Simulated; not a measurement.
# Cu3Se3, PBE with on-site exact exchange: a self-consistent calculation at fixed positions

Program: an electronic-structure code (development build), plane waves with its own PAW datasets. The cell is a known structure type with other elements put in, at an estimated volume. It was generated, and needn't be a real material.

## Input

Lengths are in Å, energies in eV and positions fractional. Keys for the starting density, mixing and convergence are left out.

```yaml
crystal:
  lattice:
    - [3.88191914, 0.0, 0.0]
    - [-1.94095957, 3.36184444, 0.0]
    - [0.0, 0.0, 8.90228546]
  atoms:
    - { symbol: Cu, position: [0.3333, 0.0, 0.3333] }
    - { symbol: Cu, position: [0.0, 0.3333, 0.66663] }
    - { symbol: Cu, position: [0.6667, 0.6667, 0.99997] }
    - { symbol: Se, position: [0.21, 0.0, 0.8333] }
    - { symbol: Se, position: [0.0, 0.21, 0.16663] }
    - { symbol: Se, position: [0.79, 0.79, 0.49997] }
kpoints:
  mp_grid: { grid: [5, 5, 2], shift: [0.0, 0.0, 0.0] }
magnetization:
  spin_polarized: true
scf:
  occupations: { method: gaussian, width: 0.014 }
hamiltonian:
  pseudopotentials: { kind: paw }
  xc: pbe
  hubbard:
    projectors: all-electron-ortho-atomic
    sites: [{ species: Cu, l: d, exx: { coeff: 0.2 } }]
basis:
  ecutwfc: 420
```

## Result

- Free energy: -36254.0025 eV per cell, -6042.3337 eV per atom (its zero depends on the PAW datasets)
- Energy extrapolated to zero smearing: -36254.0020 eV per cell
- Valence electrons: 105
- k-points at the start of the run: 10
- Spin: collinear, with every site's spin moment under 0.01 μB

Electrons near each atom are the smooth valence density's integral over a sphere (radii in Å: Cu 1.40, Se 1.40). The spheres may overlap, only waves up to 11 Å⁻¹ are summed, and the values aren't ionic charges.

| Atom | Electrons |
|---|---|
| Cu 1 | 18.43 |
| Cu 2 | 18.43 |
| Cu 3 | 18.43 |
| Se 4 | 14.96 |
| Se 5 | 14.96 |
| Se 6 | 14.96 |

Long-wave Fourier components of the smooth valence density, as its integral over the cell times exp(-iG·r), in electrons:

| h k l | d, Å | Re | Im |
|---|---|---|---|
| 1 0 0 | 3.362 | 17.4 | 0.00 |
| 1 -1 0 | 3.362 | 17.4 | 0.00 |
| 0 1 0 | 3.362 | 17.4 | 0.00 |
| 1 0 1 | 3.145 | -8.71 | 15.1 |
| 1 0 -1 | 3.145 | -5.13 | -8.89 |
| 1 -1 1 | 3.145 | 10.3 | 0.00 |
| 1 -1 -1 | 3.145 | 17.4 | 0.00 |
| 0 1 1 | 3.145 | -5.13 | -8.89 |
| 0 1 -1 | 3.145 | -8.70 | 15.1 |
| 0 0 3 | 2.967 | 11.0 | 0.01 |
| 0 1 2 | 2.683 | -32.8 | 56.8 |
| 0 1 -2 | 2.683 | 4.68 | 8.10 |
| 1 0 2 | 2.683 | 4.67 | 8.11 |
| 1 0 -2 | 2.683 | -32.8 | 56.9 |

This state isn't known to be the ground state.
